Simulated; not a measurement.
# KCrF6Cs2, a composed functional: a self-consistent calculation at fixed positions

Program: an electronic-structure code (development build), plane waves with its own PAW datasets. The cell is strained, with displaced atoms. It was generated, and needn't be a real material.

## Input

Lengths are in Å, energies in eV and positions fractional. Keys for the starting density, mixing and convergence are left out.

```yaml
crystal:
  lattice:
    - [0.195732, 4.635755, 4.277254]
    - [4.831292, 0.071329, 4.401658]
    - [4.635126, 4.563993, 0.267494]
  atoms:
    - { symbol: K, position: [0.485622, 0.542487, 0.512915] }
    - { symbol: Cr, position: [0.975777, 0.95292, 0.066298] }
    - { symbol: F, position: [0.794817, 0.213598, 0.184201] }
    - { symbol: F, position: [0.254307, 0.788549, 0.210928] }
    - { symbol: F, position: [0.171398, 0.826619, 0.797716] }
    - { symbol: F, position: [0.800966, 0.206296, 0.810512] }
    - { symbol: F, position: [0.22836, 0.228422, 0.775138] }
    - { symbol: F, position: [0.85292, 0.739299, 0.203628] }
    - { symbol: Cs, position: [0.232978, 0.264228, 0.250825] }
    - { symbol: Cs, position: [0.787897, 0.755589, 0.748001] }
kpoints:
  mp_grid: { grid: [4, 4, 4], shift: [0.5, 0.5, 0.5] }
magnetization:
  spin_polarized: false
scf:
  occupations: { method: fermi_dirac }
  lower_state_search: "off"
hamiltonian:
  pseudopotentials: { kind: paw }
  xc: { exchange: rpw86, correlation: lyp }
basis:
  ecutwfc: 420
```

## Result

- Free energy: -21304.8493 eV per cell, -2130.4849 eV per atom (its zero depends on the PAW datasets)
- Energy extrapolated to zero smearing: -21304.6829 eV per cell
- Valence electrons: 83
- k-points at the start of the run: 32
- Spin: not polarised

Electrons near each atom are the smooth valence density's integral over a sphere (radii in Å: K 1.40, Cr 1.40, F 0.96, Cs 1.40). The spheres may overlap, only waves up to 11 Å⁻¹ are summed, and the values aren't ionic charges.

| Atom | Electrons |
|---|---|
| K 1 | 7.91 |
| Cr 2 | 15.95 |
| F 3 | 6.73 |
| F 4 | 6.70 |
| F 5 | 6.75 |
| F 6 | 6.70 |
| F 7 | 6.68 |
| F 8 | 7.05 |
| Cs 9 | 6.68 |
| Cs 10 | 6.68 |

Long-wave Fourier components of the smooth valence density, as its integral over the cell times exp(-iG·r), in electrons:

| h k l | d, Å | Re | Im |
|---|---|---|---|
| 1 1 1 | 5.356 | 12.7 | 1.53 |
| 0 1 0 | 5.237 | 12.5 | 4.60 |
| 1 0 0 | 5.043 | 18.1 | -0.27 |
| 0 0 1 | 4.930 | 15.0 | -3.69 |
| 0 1 1 | 4.621 | 22.3 | -0.92 |
| 1 0 1 | 4.562 | 20.8 | 0.26 |
| 1 1 0 | 4.192 | 20.1 | 4.36 |
| 1 2 1 | 3.252 | 11.9 | -2.63 |
| 1 -1 0 | 3.251 | 12.9 | -3.21 |
| 1 1 2 | 3.243 | 13.8 | -4.42 |
| 2 1 1 | 3.138 | 13.1 | 8.55 |
| 0 1 -1 | 3.038 | 9.06 | 1.57 |
| 1 0 -1 | 2.976 | 12.6 | 6.68 |
| 1 2 2 | 2.839 | -1.03 | 1.37 |

This state isn't known to be the ground state.
